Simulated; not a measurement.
# Tb2In3O2, PBE: a self-consistent calculation at fixed positions

Program: an electronic-structure code (development build), plane waves with its own PAW datasets. The cell is a known structure type with other elements put in, then strained and with its atoms displaced. It was generated, and needn't be a real material.

## Input

Lengths are in Å, energies in eV and positions fractional. Keys for the starting density, mixing and convergence are left out.

```yaml
crystal:
  lattice:
    - [0.051717, 3.99419, 0.001346]
    - [4.933938, -1.931938, 0.050924]
    - [1.173767, 0.014125, -7.114444]
  atoms:
    - { symbol: Tb, position: [0.622753, 0.244845, 0.680089] }
    - { symbol: Tb, position: [0.377332, 0.764768, 0.319818] }
    - { symbol: In, position: [0.994826, 0.000909, 0.998016] }
    - { symbol: In, position: [0.309225, 0.61606, 0.86092] }
    - { symbol: In, position: [0.702671, 0.391986, 0.127271] }
    - { symbol: O, position: [0.083624, 0.188009, 0.363155] }
    - { symbol: O, position: [0.908488, 0.812004, 0.639772] }
kpoints:
  mp_grid: { grid: [5, 4, 3], shift: [0.5, 0.0, 0.0] }
magnetization:
  spin_polarized: false
scf:
  occupations: { method: fermi_dirac }
  lower_state_search: "off"
hamiltonian:
  pseudopotentials: { kind: paw }
  xc: pbe
basis:
  ecutwfc: 420
```

## Result

- Free energy: -37805.8696 eV per cell, -5400.8385 eV per atom (its zero depends on the PAW datasets)
- Energy extrapolated to zero smearing: -37805.0356 eV per cell
- Valence electrons: 89
- k-points at the start of the run: 31
- Spin: not polarised

Electrons near each atom are the smooth valence density's integral over a sphere (radii in Å: Tb 1.40, In 1.40, O 0.95). The spheres may overlap, only waves up to 11 Å⁻¹ are summed, and the values aren't ionic charges.

| Atom | Electrons |
|---|---|
| Tb 1 | 16.83 |
| Tb 2 | 16.81 |
| In 3 | 11.60 |
| In 4 | 11.58 |
| In 5 | 11.58 |
| O 6 | 5.41 |
| O 7 | 5.42 |

Long-wave Fourier components of the smooth valence density, as its integral over the cell times exp(-iG·r), in electrons:

| h k l | d, Å | Re | Im |
|---|---|---|---|
| 0 0 1 | 7.126 | 5.29 | 0.79 |
| 0 1 0 | 4.901 | 0.67 | 0.27 |
| 0 1 1 | 4.360 | 5.95 | -0.84 |
| 0 1 -1 | 3.778 | -12.2 | 0.69 |
| 1 0 0 | 3.732 | -7.58 | 0.72 |
| 1 -1 0 | 3.665 | -9.10 | 0.03 |
| 0 0 2 | 3.563 | -11.6 | 0.11 |
| 1 0 1 | 3.388 | -1.19 | 0.23 |
| 1 -1 -1 | 3.338 | -1.10 | -0.69 |
| 1 0 -1 | 3.230 | 14.7 | 1.21 |
| 1 -1 1 | 3.186 | 14.7 | 0.69 |
| 0 1 2 | 3.117 | -12.3 | 0.16 |
| 0 1 -2 | 2.693 | 24.1 | -1.81 |
| 1 0 2 | 2.655 | 43.9 | 0.89 |

This state isn't known to be the ground state.
